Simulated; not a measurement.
# F6CaSb, revPBE: a self-consistent calculation at fixed positions

Program: an electronic-structure code (development build), plane waves with its own PAW datasets. The cell is a known structure type with other elements put in, at an estimated volume. It was generated, and needn't be a real material.

## Input

Lengths are in Å, energies in eV and positions fractional. Keys for the starting density, mixing and convergence are left out.

```yaml
crystal:
  lattice:
    - [0.0, 4.220737, 4.220737]
    - [4.220737, 0.0, 4.220737]
    - [4.220737, 4.220737, 0.0]
  atoms:
    - { symbol: F, position: [0.75, 0.25, 0.25] }
    - { symbol: F, position: [0.25, 0.75, 0.25] }
    - { symbol: F, position: [0.25, 0.75, 0.75] }
    - { symbol: F, position: [0.75, 0.25, 0.75] }
    - { symbol: F, position: [0.25, 0.25, 0.75] }
    - { symbol: F, position: [0.75, 0.75, 0.25] }
    - { symbol: Ca, position: [0.5, 0.5, 0.5] }
    - { symbol: Sb, position: [0.0, 0.0, 0.0] }
kpoints:
  mp_grid: { grid: [4, 4, 4], shift: [0.0, 0.0, 0.0] }
magnetization:
  spin_polarized: false
scf:
  occupations: { method: fermi_dirac }
  lower_state_search: "off"
hamiltonian:
  pseudopotentials: { kind: paw }
  xc: revpbe
basis:
  ecutwfc: 420
```

## Result

- Free energy: -13175.2718 eV per cell, -1646.9090 eV per atom (its zero depends on the PAW datasets)
- Energy extrapolated to zero smearing: -13175.2127 eV per cell
- Valence electrons: 67
- k-points at the start of the run: 8
- Spin: not polarised

Electrons near each atom are the smooth valence density's integral over a sphere (radii in Å: F 0.96, Ca 1.40, Sb 1.40). The spheres may overlap, only waves up to 11 Å⁻¹ are summed, and the values aren't ionic charges.

| Atom | Electrons |
|---|---|
| F 1 | 6.71 |
| F 2 | 6.71 |
| F 3 | 6.71 |
| F 4 | 6.71 |
| F 5 | 6.71 |
| F 6 | 6.71 |
| Ca 7 | 8.98 |
| Sb 8 | 12.98 |

Long-wave Fourier components of the smooth valence density, as its integral over the cell times exp(-iG·r), in electrons:

| h k l | d, Å | Re | Im |
|---|---|---|---|
| 0 0 1 | 4.874 | 3.89 | 0.00 |
| 0 1 0 | 4.874 | 3.89 | 0.00 |
| 1 0 0 | 4.874 | 3.89 | 0.00 |
| 1 1 1 | 4.874 | 3.89 | 0.00 |
| 0 1 1 | 4.221 | 30.2 | 0.00 |
| 1 0 1 | 4.221 | 30.2 | 0.00 |
| 1 1 0 | 4.221 | 30.2 | 0.00 |
| 0 1 -1 | 2.985 | 3.30 | 0.00 |
| 1 0 -1 | 2.985 | 3.30 | 0.00 |
| 1 1 2 | 2.985 | 3.30 | 0.00 |
| 1 -1 0 | 2.985 | 3.30 | 0.00 |
| 1 2 1 | 2.985 | 3.30 | 0.00 |
| 2 1 1 | 2.985 | 3.30 | 0.00 |
| 1 1 -1 | 2.545 | 2.73 | 0.00 |

This state isn't known to be the ground state.
